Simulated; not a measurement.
# NaBeH3, PBE: a self-consistent calculation at fixed positions

Program: an electronic-structure code (development build), plane waves with its own PAW datasets. The cell is strained, with displaced atoms. It was generated, and needn't be a real material.

## Input

Lengths are in Å, energies in eV and positions fractional. Keys for the starting density, mixing and convergence are left out.

```yaml
crystal:
  lattice:
    - [3.223081, -0.038299, 0.075417]
    - [-0.038299, 3.347813, 0.004959]
    - [0.075417, 0.004959, 3.172032]
  atoms:
    - { symbol: Na, position: [0.518429, 0.518433, 0.481479] }
    - { symbol: Be, position: [0.001745, 0.984651, 0.008232] }
    - { symbol: H, position: [0.994834, 0.997369, 0.509175] }
    - { symbol: H, position: [0.491353, 0.998328, 0.983925] }
    - { symbol: H, position: [0.996119, 0.512531, 0.992623] }
kpoints:
  mp_grid: { grid: [6, 5, 6], shift: [0.0, 0.5, 0.0] }
magnetization:
  spin_polarized: false
scf:
  occupations: { method: gaussian, width: 0.2072 }
  lower_state_search: "off"
hamiltonian:
  pseudopotentials: { kind: paw }
  xc: pbe
basis:
  ecutwfc: 420
```

## Result

- Free energy: -1626.9105 eV per cell, -325.3821 eV per atom (its zero depends on the PAW datasets)
- Energy extrapolated to zero smearing: -1626.9105 eV per cell
- Valence electrons: 14
- k-points at the start of the run: 92
- Spin: not polarised

Electrons near each atom are the smooth valence density's integral over a sphere (radii in Å: Na 1.40, Be 1.31, H 0.66). The spheres may overlap, only waves up to 11 Å⁻¹ are summed, and the values aren't ionic charges.

| Atom | Electrons |
|---|---|
| Na 1 | 8.52 |
| Be 2 | 2.30 |
| H 3 | 0.73 |
| H 4 | 0.73 |
| H 5 | 0.72 |

Long-wave Fourier components of the smooth valence density, as its integral over the cell times exp(-iG·r), in electrons:

| h k l | d, Å | Re | Im |
|---|---|---|---|
| 0 1 0 | 3.347 | -5.39 | 0.99 |
| 1 0 0 | 3.220 | -5.37 | 0.79 |
| 0 0 1 | 3.169 | -5.36 | -0.68 |
| 1 -1 0 | 2.348 | 5.50 | -0.14 |
| 1 0 1 | 2.314 | 5.44 | -0.06 |
| 0 1 1 | 2.306 | 5.42 | 0.14 |
| 0 1 -1 | 2.297 | 5.25 | -1.31 |
| 1 1 0 | 2.294 | 5.25 | -1.29 |
| 1 0 -1 | 2.207 | 5.10 | -1.35 |
| 1 -1 1 | 1.916 | -6.49 | -0.75 |
| 1 1 1 | 1.891 | -6.42 | 0.53 |
| 1 -1 -1 | 1.859 | -6.31 | 0.52 |
| 1 1 -1 | 1.827 | -5.94 | 1.71 |
| 0 2 0 | 1.674 | 5.48 | -1.09 |

This state isn't known to be the ground state.
